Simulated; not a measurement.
# Au3RbSe2, r2SCAN: a self-consistent calculation at fixed positions

Program: an electronic-structure code (development build), plane waves with its own PAW datasets. The cell is strained, with displaced atoms. It was generated, and needn't be a real material.

## Input

Lengths are in Å, energies in eV and positions fractional. Keys for the starting density, mixing and convergence are left out.

```yaml
crystal:
  lattice:
    - [6.225746, 0.028608, 0.02334]
    - [-3.088097, 5.151897, 0.020033]
    - [0.019949, 0.031288, 5.162193]
  atoms:
    - { symbol: Au, position: [0.519018, 0.004239, 0.989748] }
    - { symbol: Au, position: [0.001752, 0.503303, 0.018676] }
    - { symbol: Au, position: [0.506523, 0.49651, 0.018589] }
    - { symbol: Rb, position: [0.995837, 0.99362, 0.525457] }
    - { symbol: Se, position: [0.675202, 0.355325, 0.315283] }
    - { symbol: Se, position: [0.304802, 0.634711, 0.612643] }
kpoints:
  mp_grid: { grid: [4, 4, 4], shift: [0.0, 0.0, 0.5] }
magnetization:
  spin_polarized: false
scf:
  occupations: { method: fermi_dirac }
  lower_state_search: "off"
hamiltonian:
  pseudopotentials: { kind: paw }
  xc: r2scan
basis:
  ecutwfc: 500
```

## Result

- Free energy: -53726.8098 eV per cell, -8954.4683 eV per atom (its zero depends on the PAW datasets)
- Energy extrapolated to zero smearing: -53726.8098 eV per cell
- Valence electrons: 98
- k-points at the start of the run: 32
- Spin: not polarised

Electrons near each atom are the smooth valence density's integral over a sphere (radii in Å: Au 1.40, Rb 1.40, Se 1.40). The spheres may overlap, only waves up to 11 Å⁻¹ are summed, and the values aren't ionic charges.

| Atom | Electrons |
|---|---|
| Au 1 | 17.79 |
| Au 2 | 17.92 |
| Au 3 | 17.93 |
| Rb 4 | 7.46 |
| Se 5 | 15.45 |
| Se 6 | 14.93 |

Long-wave Fourier components of the smooth valence density, as the integral over the cell of the density times exp(-iG·r), in electrons:

| h k l | d, Å | Re | Im |
|---|---|---|---|
| 1 0 0 | 5.354 | -20.4 | 1.85 |
| 1 -1 0 | 5.310 | -22.1 | -0.12 |
| 0 1 0 | 5.166 | -27.1 | -0.69 |
| 0 0 1 | 5.162 | 25.1 | -5.28 |
| 1 0 1 | 3.740 | 4.02 | 8.76 |
| 1 -1 1 | 3.702 | -29.5 | -2.54 |
| 1 -1 -1 | 3.701 | 5.04 | -4.30 |
| 1 0 -1 | 3.693 | -30.6 | 4.01 |
| 0 1 1 | 3.674 | -24.1 | 2.75 |
| 0 1 -1 | 3.629 | 5.27 | -10.1 |
| 2 -1 0 | 3.113 | 14.0 | 0.86 |
| 1 1 0 | 3.025 | 13.2 | 4.11 |
| 1 -2 0 | 3.002 | 13.5 | 1.94 |
| 2 0 0 | 2.677 | 21.1 | -5.16 |

This state isn't known to be the ground state.
